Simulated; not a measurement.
# ReCaF6, r2SCAN: a self-consistent calculation at fixed positions

Program: an electronic-structure code (development build), plane waves with its own PAW datasets. The cell is a known structure type with other elements put in, then strained and with its atoms displaced. It was generated, and needn't be a real material.

## Input

Lengths are in Å, energies in eV and positions fractional. Keys for the starting density, mixing and convergence are left out.

```yaml
crystal:
  lattice:
    - [2.78994, 4.64894, 0.033493]
    - [-2.757478, 4.630198, 0.03516]
    - [-0.012294, -3.058002, 4.825427]
  atoms:
    - { symbol: Re, position: [0.991911, 0.011732, 0.013643] }
    - { symbol: Ca, position: [0.501982, 0.522287, 0.492198] }
    - { symbol: F, position: [0.200619, 0.651715, 0.783212] }
    - { symbol: F, position: [0.93788, 0.204001, 0.776625] }
    - { symbol: F, position: [0.629145, 0.927916, 0.775129] }
    - { symbol: F, position: [0.768852, 0.349171, 0.218388] }
    - { symbol: F, position: [0.083124, 0.773114, 0.229124] }
    - { symbol: F, position: [0.397304, 0.062797, 0.215293] }
kpoints:
  mp_grid: { grid: [4, 4, 4], shift: [0.5, 0.0, 0.5] }
magnetization:
  spin_polarized: false
scf:
  occupations: { method: fermi_dirac, width: 0.0232 }
  lower_state_search: "off"
hamiltonian:
  pseudopotentials: { kind: paw }
  xc: r2scan
basis:
  ecutwfc: 500
```

## Result

- Free energy: -17565.4809 eV per cell, -2195.6851 eV per atom (its zero depends on the PAW datasets)
- Energy extrapolated to zero smearing: -17565.4526 eV per cell
- Valence electrons: 67
- k-points at the start of the run: 32
- Spin: not polarised

Electrons near each atom are the smooth valence density's integral over a sphere (radii in Å: Re 1.40, Ca 1.40, F 0.96). The spheres may overlap, only waves up to 11 Å⁻¹ are summed, and the values aren't ionic charges.

| Atom | Electrons |
|---|---|
| Re 1 | 14.39 |
| Ca 2 | 8.40 |
| F 3 | 6.77 |
| F 4 | 6.77 |
| F 5 | 6.78 |
| F 6 | 6.83 |
| F 7 | 6.79 |
| F 8 | 6.72 |

Long-wave Fourier components of the smooth valence density, as its integral over the cell times exp(-iG·r), in electrons:

| h k l | d, Å | Re | Im |
|---|---|---|---|
| 0 0 1 | 4.848 | 10.8 | -1.30 |
| 1 0 0 | 4.547 | 8.25 | 0.87 |
| 0 1 0 | 4.523 | 10.8 | 0.77 |
| 1 1 -1 | 4.401 | 7.45 | 2.79 |
| 1 0 -1 | 3.979 | 18.9 | -1.28 |
| 0 1 -1 | 3.960 | 20.6 | -2.14 |
| 1 1 0 | 3.937 | 20.6 | 0.22 |
| 1 0 1 | 2.903 | 12.1 | 1.62 |
| 0 1 1 | 2.898 | 11.4 | -1.25 |
| 1 1 -2 | 2.842 | 11.2 | -2.14 |
| 1 -1 0 | 2.774 | -3.66 | 1.47 |
| 2 1 -1 | 2.709 | -1.52 | 0.51 |
| 1 2 -1 | 2.693 | -0.81 | -2.58 |
| 1 1 1 | 2.481 | -0.29 | -0.74 |

This state isn't known to be the ground state.
